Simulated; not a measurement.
# O2N4H8C2, PBE: a self-consistent calculation at fixed positions

Program: an electronic-structure code (development build), plane waves with its own PAW datasets. The cell is strained, with displaced atoms. It was generated, and needn't be a real material.

## Input

Lengths are in Å, energies in eV and positions fractional. Keys for the starting density, mixing and convergence are left out.

```yaml
crystal:
  lattice:
    - [5.405928, 0.069905, -0.188969]
    - [0.069905, 5.263306, 0.176851]
    - [-0.15875, 0.14857, 4.747046]
  atoms:
    - { symbol: O, position: [0.003307, 0.520399, 0.601374] }
    - { symbol: O, position: [0.507141, 0.001299, 0.416776] }
    - { symbol: "N", position: [0.106992, 0.64236, 0.15632] }
    - { symbol: "N", position: [0.633851, 0.869404, 0.835692] }
    - { symbol: "N", position: [0.867139, 0.341547, 0.174057] }
    - { symbol: "N", position: [0.347554, 0.140928, 0.844793] }
    - { symbol: H, position: [0.27483, 0.783517, 0.298557] }
    - { symbol: H, position: [0.736999, 0.747108, 0.724894] }
    - { symbol: H, position: [0.716362, 0.265325, 0.234555] }
    - { symbol: H, position: [0.244831, 0.254818, 0.698643] }
    - { symbol: H, position: [0.151513, 0.644127, 0.961235] }
    - { symbol: H, position: [0.64201, 0.844001, 0.018276] }
    - { symbol: H, position: [0.86142, 0.374501, 0.96341] }
    - { symbol: H, position: [0.360093, 0.158388, 0.016736] }
    - { symbol: C, position: [0.022769, 0.519628, 0.348362] }
    - { symbol: C, position: [0.477457, 0.008638, 0.67299] }
kpoints:
  mp_grid: { grid: [4, 4, 4], shift: [0.0, 0.0, 0.5] }
magnetization:
  spin_polarized: false
scf:
  occupations: { method: fermi_dirac }
  lower_state_search: "off"
hamiltonian:
  pseudopotentials: { kind: paw }
  xc: pbe
basis:
  ecutwfc: 420
```

## Result

- Free energy: -3296.4592 eV per cell, -206.0287 eV per atom (its zero depends on the PAW datasets)
- Energy extrapolated to zero smearing: -3296.4592 eV per cell
- Valence electrons: 48
- k-points at the start of the run: 32
- Spin: not polarised

Electrons near each atom are the smooth valence density's integral over a sphere (radii in Å: O 0.95, N 1.02, H 0.66, C 1.06). The spheres may overlap, only waves up to 11 Å⁻¹ are summed, and the values aren't ionic charges.

| Atom | Electrons |
|---|---|
| O 1 | 6.04 |
| O 2 | 5.99 |
| N 3 | 5.69 |
| N 4 | 5.90 |
| N 5 | 5.50 |
| N 6 | 5.87 |
| H 7 | 0.56 |
| H 8 | 0.93 |
| H 9 | 1.05 |
| H 10 | 0.97 |
| H 11 | 1.01 |
| H 12 | 1.29 |
| H 13 | 0.99 |
| H 14 | 1.38 |
| C 15 | 5.87 |
| C 16 | 5.91 |

Long-wave Fourier components of the smooth valence density, as its integral over the cell times exp(-iG·r), in electrons:

| h k l | d, Å | Re | Im |
|---|---|---|---|
| 1 0 0 | 5.395 | 0.68 | -0.47 |
| 0 1 0 | 5.253 | 0.71 | 0.36 |
| 0 0 1 | 4.731 | -0.52 | 0.71 |
| 1 1 0 | 3.821 | -23.1 | 1.02 |
| 1 -1 0 | 3.709 | -22.0 | -1.02 |
| 1 0 -1 | 3.686 | -0.63 | 7.74 |
| 0 1 1 | 3.637 | -0.26 | 5.93 |
| 1 0 1 | 3.440 | 1.23 | -6.79 |
| 0 1 -1 | 3.405 | 0.69 | -7.17 |
| 1 -1 -1 | 3.063 | 5.99 | -8.29 |
| 1 1 -1 | 2.974 | 5.26 | 8.53 |
| 1 1 1 | 2.971 | 5.73 | -9.98 |
| 1 -1 1 | 2.793 | 5.88 | 7.85 |
| 2 0 0 | 2.697 | 8.42 | -0.78 |

This state isn't known to be the ground state.
